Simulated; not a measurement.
# MnCo, PBE: a self-consistent calculation at fixed positions

Program: an electronic-structure code (development build), plane waves with its own PAW datasets. The cell is a known structure type with other elements put in, at an estimated volume. It was generated, and needn't be a real material.

## Input

Lengths are in Å, energies in eV and positions fractional. Keys for the starting density, mixing and convergence are left out.

```yaml
crystal:
  lattice:
    - [2.847852, 0.0, 0.0]
    - [0.0, 2.847852, 0.0]
    - [0.0, 0.0, 2.847852]
  atoms:
    - { symbol: Mn, position: [0.0, 0.0, 0.0] }
    - { symbol: Co, position: [0.5, 0.5, 0.5] }
kpoints:
  mp_grid: { grid: [6, 6, 6], shift: [0.5, 0.5, 0.5] }
magnetization:
  spin_polarized: false
scf:
  occupations: { method: cold, width: 0.1148 }
  lower_state_search: "off"
hamiltonian:
  pseudopotentials: { kind: paw }
  xc: pbe
basis:
  ecutwfc: 420
```

## Result

- Free energy: -9024.1057 eV per cell, -4512.0529 eV per atom (its zero depends on the PAW datasets)
- Energy extrapolated to zero smearing: -9024.1071 eV per cell
- Valence electrons: 32
- k-points at the start of the run: 10
- Spin: not polarised

Electrons near each atom are the smooth valence density's integral over a sphere (radii in Å: Mn 1.40, Co 1.39). The spheres may overlap, only waves up to 11 Å⁻¹ are summed, and the values aren't ionic charges.

| Atom | Electrons |
|---|---|
| Mn 1 | 14.83 |
| Co 2 | 16.89 |

Long-wave Fourier components of the smooth valence density, as its integral over the cell times exp(-iG·r), in electrons:

| h k l | d, Å | Re | Im |
|---|---|---|---|
| 0 0 1 | 2.848 | -2.20 | 0.00 |
| 0 1 0 | 2.848 | -2.20 | 0.00 |
| 1 0 0 | 2.848 | -2.20 | 0.00 |
| 0 1 1 | 2.014 | 17.0 | 0.00 |
| 0 1 -1 | 2.014 | 17.0 | 0.00 |
| 1 0 1 | 2.014 | 17.0 | 0.00 |
| 1 0 -1 | 2.014 | 17.0 | 0.00 |
| 1 1 0 | 2.014 | 17.0 | 0.00 |
| 1 -1 0 | 2.014 | 17.0 | 0.00 |
| 1 1 1 | 1.644 | -1.94 | 0.00 |
| 1 1 -1 | 1.644 | -1.94 | 0.00 |
| 1 -1 1 | 1.644 | -1.94 | 0.00 |
| 1 -1 -1 | 1.644 | -1.94 | 0.00 |
| 0 0 2 | 1.424 | 11.3 | 0.00 |

This state isn't known to be the ground state.
